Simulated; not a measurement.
# Hg4Pd2, r2SCAN: a self-consistent calculation at fixed positions

Program: an electronic-structure code (development build), plane waves with its own PAW datasets. The cell is a known structure type with other elements put in, at an estimated volume. It was generated, and needn't be a real material.

## Input

Lengths are in Å, energies in eV and positions fractional. Keys for the starting density, mixing and convergence are left out.

```yaml
crystal:
  lattice:
    - [5.76385503, 0.0, 0.0]
    - [0.0, 6.48628653, 0.0]
    - [0.0, 0.0, 3.11591292]
  atoms:
    - { symbol: Hg, position: [0.18, 0.36, 0.0] }
    - { symbol: Hg, position: [0.82, 0.64, 0.0] }
    - { symbol: Hg, position: [0.68, 0.14, 0.5] }
    - { symbol: Hg, position: [0.32, 0.86, 0.5] }
    - { symbol: Pd, position: [0.0, 0.0, 0.0] }
    - { symbol: Pd, position: [0.5, 0.5, 0.5] }
kpoints:
  mp_grid: { grid: [3, 3, 6], shift: [0.5, 0.5, 0.5] }
magnetization:
  spin_polarized: false
scf:
  occupations: { method: fermi_dirac, width: 0.0363 }
  lower_state_search: "off"
hamiltonian:
  pseudopotentials: { kind: paw }
  xc: r2scan
basis:
  ecutwfc: 500
```

## Result

- Free energy: -69281.5120 eV per cell, -11546.9187 eV per atom (its zero depends on the PAW datasets)
- Energy extrapolated to zero smearing: -69281.5051 eV per cell
- Valence electrons: 116
- k-points at the start of the run: 12
- Spin: not polarised

Electrons near each atom are the smooth valence density's integral over a sphere (radii in Å: Hg 1.40, Pd 1.40). The spheres may overlap, only waves up to 11 Å⁻¹ are summed, and the values aren't ionic charges.

| Atom | Electrons |
|---|---|
| Hg 1 | 18.78 |
| Hg 2 | 18.78 |
| Hg 3 | 18.78 |
| Hg 4 | 18.78 |
| Pd 5 | 17.64 |
| Pd 6 | 17.64 |

Long-wave Fourier components of the smooth valence density, as its integral over the cell times exp(-iG·r), in electrons:

| h k l | d, Å | Re | Im |
|---|---|---|---|
| 1 1 0 | 4.309 | 11.9 | 0.00 |
| 1 -1 0 | 4.309 | 11.9 | 0.00 |
| 0 2 0 | 3.243 | 14.8 | 0.00 |
| 2 0 0 | 2.882 | -8.22 | 0.00 |
| 1 2 0 | 2.826 | 42.2 | 0.00 |
| 1 -2 0 | 2.826 | -42.2 | 0.00 |
| 0 1 1 | 2.809 | -8.00 | 0.00 |
| 0 1 -1 | 2.809 | -8.00 | 0.00 |
| 1 0 1 | 2.741 | 41.3 | 0.00 |
| 1 0 -1 | 2.741 | 41.3 | 0.00 |
| 2 1 0 | 2.634 | -26.3 | 0.00 |
| 2 -1 0 | 2.634 | 26.3 | 0.00 |
| 1 1 1 | 2.525 | -29.5 | 0.00 |
| 1 1 -1 | 2.525 | -29.5 | 0.00 |

This state isn't known to be the ground state.
